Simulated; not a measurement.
# Ge2S2Zr2, r2SCAN: a self-consistent calculation at fixed positions

Program: an electronic-structure code (development build), plane waves with its own PAW datasets. The cell is a known structure type with other elements put in, at an estimated volume. It was generated, and needn't be a real material.

## Input

Lengths are in Å, energies in eV and positions fractional. Keys for the starting density, mixing and convergence are left out.

```yaml
crystal:
  lattice:
    - [3.648058, 0.0, 0.0]
    - [0.0, 3.648058, 0.0]
    - [0.0, 0.0, 8.292908]
  atoms:
    - { symbol: Ge, position: [0.0, 0.0, 0.0] }
    - { symbol: Ge, position: [0.5, 0.5, 0.0] }
    - { symbol: S, position: [0.0, 0.5, 0.622] }
    - { symbol: S, position: [0.5, 0.0, 0.378] }
    - { symbol: Zr, position: [0.0, 0.5, 0.271] }
    - { symbol: Zr, position: [0.5, 0.0, 0.729] }
kpoints:
  mp_grid: { grid: [5, 5, 2], shift: [0.5, 0.5, 0.0] }
magnetization:
  spin_polarized: false
scf:
  occupations: { method: fermi_dirac, width: 0.0102 }
  lower_state_search: "off"
hamiltonian:
  pseudopotentials: { kind: paw }
  xc: r2scan
basis:
  ecutwfc: 500
```

## Result

- Free energy: -18815.2439 eV per cell, -3135.8740 eV per atom (its zero depends on the PAW datasets)
- Energy extrapolated to zero smearing: -18815.2439 eV per cell
- Valence electrons: 64
- k-points at the start of the run: 12
- Spin: not polarised

Electrons near each atom are the smooth valence density's integral over a sphere (radii in Å: Ge 1.40, S 1.32, Zr 1.40). The spheres may overlap, only waves up to 11 Å⁻¹ are summed, and the values aren't ionic charges.

| Atom | Electrons |
|---|---|
| Ge 1 | 13.26 |
| Ge 2 | 13.26 |
| S 3 | 5.44 |
| S 4 | 5.44 |
| Zr 5 | 9.85 |
| Zr 6 | 9.85 |

Long-wave Fourier components of the smooth valence density, as its integral over the cell times exp(-iG·r), in electrons:

| h k l | d, Å | Re | Im |
|---|---|---|---|
| 0 0 1 | 8.293 | 15.8 | 0.00 |
| 0 0 2 | 4.146 | 7.54 | 0.00 |
| 0 1 1 | 3.339 | 0.00 | 8.70 |
| 0 1 -1 | 3.339 | 0.00 | -8.70 |
| 1 0 1 | 3.339 | 0.00 | -8.70 |
| 1 0 -1 | 3.339 | 0.00 | 8.70 |
| 0 0 3 | 2.764 | 25.2 | 0.00 |
| 0 1 2 | 2.739 | 0.00 | 1.83 |
| 0 1 -2 | 2.739 | 0.00 | -1.83 |
| 1 0 2 | 2.739 | 0.00 | -1.83 |
| 1 0 -2 | 2.739 | 0.00 | 1.83 |
| 1 1 0 | 2.580 | 4.17 | 0.00 |
| 1 -1 0 | 2.580 | 4.17 | 0.00 |
| 1 1 1 | 2.463 | 20.8 | 0.00 |

This state isn't known to be the ground state.
